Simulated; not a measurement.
# Br2IC2, a composed functional: a self-consistent calculation at fixed positions

Program: an electronic-structure code (development build), plane waves with its own PAW datasets. The cell is a known structure type with other elements put in, at an estimated volume. It was generated, and needn't be a real material.

## Input

Lengths are in Å, energies in eV and positions fractional. Keys for the starting density, mixing and convergence are left out.

```yaml
crystal:
  lattice:
    - [2.763706, 4.786878, 0.0]
    - [-2.763706, 4.786878, 0.0]
    - [0.0, 0.0, 5.206987]
  atoms:
    - { symbol: Br, position: [0.3333, 0.3334, 0.2736] }
    - { symbol: Br, position: [0.6667, 0.6666, 0.7264] }
    - { symbol: I, position: [0.0, 0.0, 0.0] }
    - { symbol: C, position: [0.0, 0.0, 0.3811] }
    - { symbol: C, position: [0.0, 0.0, 0.6189] }
kpoints:
  mp_grid: { grid: [4, 4, 4], shift: [0.0, 0.0, 0.5] }
magnetization:
  spin_polarized: false
scf:
  occupations: { method: methfessel_paxton, width: 0.0403 }
  lower_state_search: "off"
hamiltonian:
  pseudopotentials: { kind: paw }
  xc: { exchange: slater, correlation: lyp }
basis:
  ecutwfc: 420
```

## Result

- Free energy: -13066.3422 eV per cell, -2613.2684 eV per atom (its zero depends on the PAW datasets)
- Energy extrapolated to zero smearing: -13066.3426 eV per cell
- Valence electrons: 39
- k-points at the start of the run: 20
- Spin: not polarised

Electrons near each atom are the smooth valence density's integral over a sphere (radii in Å: Br 1.40, I 1.40, C 1.06). The spheres may overlap, only waves up to 11 Å⁻¹ are summed, and the values aren't ionic charges.

| Atom | Electrons |
|---|---|
| Br 1 | 5.78 |
| Br 2 | 5.78 |
| I 3 | 15.22 |
| C 4 | 4.30 |
| C 5 | 4.30 |

Long-wave Fourier components of the smooth valence density, as the integral over the cell of the density times exp(-iG·r), in electrons:

| h k l | d, Å | Re | Im |
|---|---|---|---|
| 0 0 1 | 5.207 | 7.34 | 0.00 |
| 0 1 0 | 4.787 | 14.7 | 0.00 |
| 1 1 0 | 4.787 | 14.7 | 0.00 |
| 1 0 0 | 4.787 | 14.7 | 0.00 |
| 0 1 1 | 3.524 | 1.70 | 0.00 |
| 0 1 -1 | 3.524 | 14.0 | 0.00 |
| 1 1 1 | 3.524 | 14.0 | 0.00 |
| 1 1 -1 | 3.524 | 1.69 | 0.00 |
| 1 0 1 | 3.524 | 1.69 | 0.00 |
| 1 0 -1 | 3.524 | 14.0 | 0.00 |
| 1 2 0 | 2.764 | 18.1 | 0.00 |
| 1 -1 0 | 2.764 | 18.1 | 0.00 |
| 2 1 0 | 2.764 | 18.1 | 0.00 |
| 0 0 2 | 2.603 | 5.31 | 0.00 |

This state isn't known to be the ground state.
